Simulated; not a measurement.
# Si2Pt2Br, Hartree-Fock: a self-consistent calculation at fixed positions

Program: an electronic-structure code (development build), plane waves with its own PAW datasets. The cell is a known structure type with other elements put in, then strained and with its atoms displaced. It was generated, and needn't be a real material.

## Input

Lengths are in Å, energies in eV and positions fractional. Keys for the starting density, mixing and convergence are left out.

```yaml
crystal:
  lattice:
    - [0.007691, 4.000878, -0.011329]
    - [3.965589, 0.007691, 0.003253]
    - [1.982444, 2.018899, -5.110492]
  atoms:
    - { symbol: Si, position: [0.31174, 0.332737, 0.267773] }
    - { symbol: Si, position: [0.640642, 0.649573, 0.709332] }
    - { symbol: Pt, position: [0.764381, 0.276844, 0.506617] }
    - { symbol: Pt, position: [0.220911, 0.773943, 0.507722] }
    - { symbol: Br, position: [0.047257, 0.037785, 0.964685] }
kpoints:
  mp_grid: { grid: [3, 3, 2], shift: [0, 0, 0] }
magnetization:
  spin_polarized: false
scf:
  occupations: { method: fermi_dirac }
hamiltonian:
  pseudopotentials: { kind: paw }
  xc: hf
basis:
  ecutwfc: 420
```

## Result

The hybrid ran on the mesh above. Its free energy and density were then corrected to a 5×5×4 mesh, by adding the change that a PBE run showed between the two meshes.

- Free energy: -28768.5730 eV per cell, -5753.7146 eV per atom (its zero depends on the PAW datasets)
- Valence electrons: 51
- k-points at the start of the run: 10
- Spin: not polarised

Electrons near each atom are the smooth valence density's integral over a sphere (radii in Å: Si 1.40, Pt 1.40, Br 1.40). The spheres may overlap, only waves up to 11 Å⁻¹ are summed, and the values aren't ionic charges.

| Atom | Electrons |
|---|---|
| Si 1 | 4.20 |
| Si 2 | 4.38 |
| Pt 3 | 17.78 |
| Pt 4 | 17.75 |
| Br 5 | 6.27 |

Long-wave Fourier components of the smooth valence density, as its integral over the cell times exp(-iG·r), in electrons:

| h k l | d, Å | Re | Im |
|---|---|---|---|
| 0 0 1 | 5.106 | -25.7 | 2.39 |
| 1 0 1 | 3.732 | -1.97 | -0.81 |
| 1 0 0 | 3.718 | 5.69 | -1.20 |
| 0 1 0 | 3.699 | 1.86 | -0.96 |
| 0 1 1 | 3.695 | 1.77 | -0.36 |
| 1 1 1 | 2.822 | -16.1 | 2.96 |
| 1 -1 0 | 2.811 | -15.7 | -4.20 |
| 1 0 2 | 2.600 | 5.53 | 0.48 |
| 1 0 -1 | 2.585 | 0.23 | -1.19 |
| 0 1 -1 | 2.585 | 3.07 | -0.96 |
| 0 1 2 | 2.581 | 2.97 | 0.62 |
| 0 0 2 | 2.553 | 19.5 | -0.89 |
| 1 1 2 | 2.473 | 19.2 | -3.82 |
| 1 -1 1 | 2.468 | 19.0 | 3.15 |

This state isn't known to be the ground state.
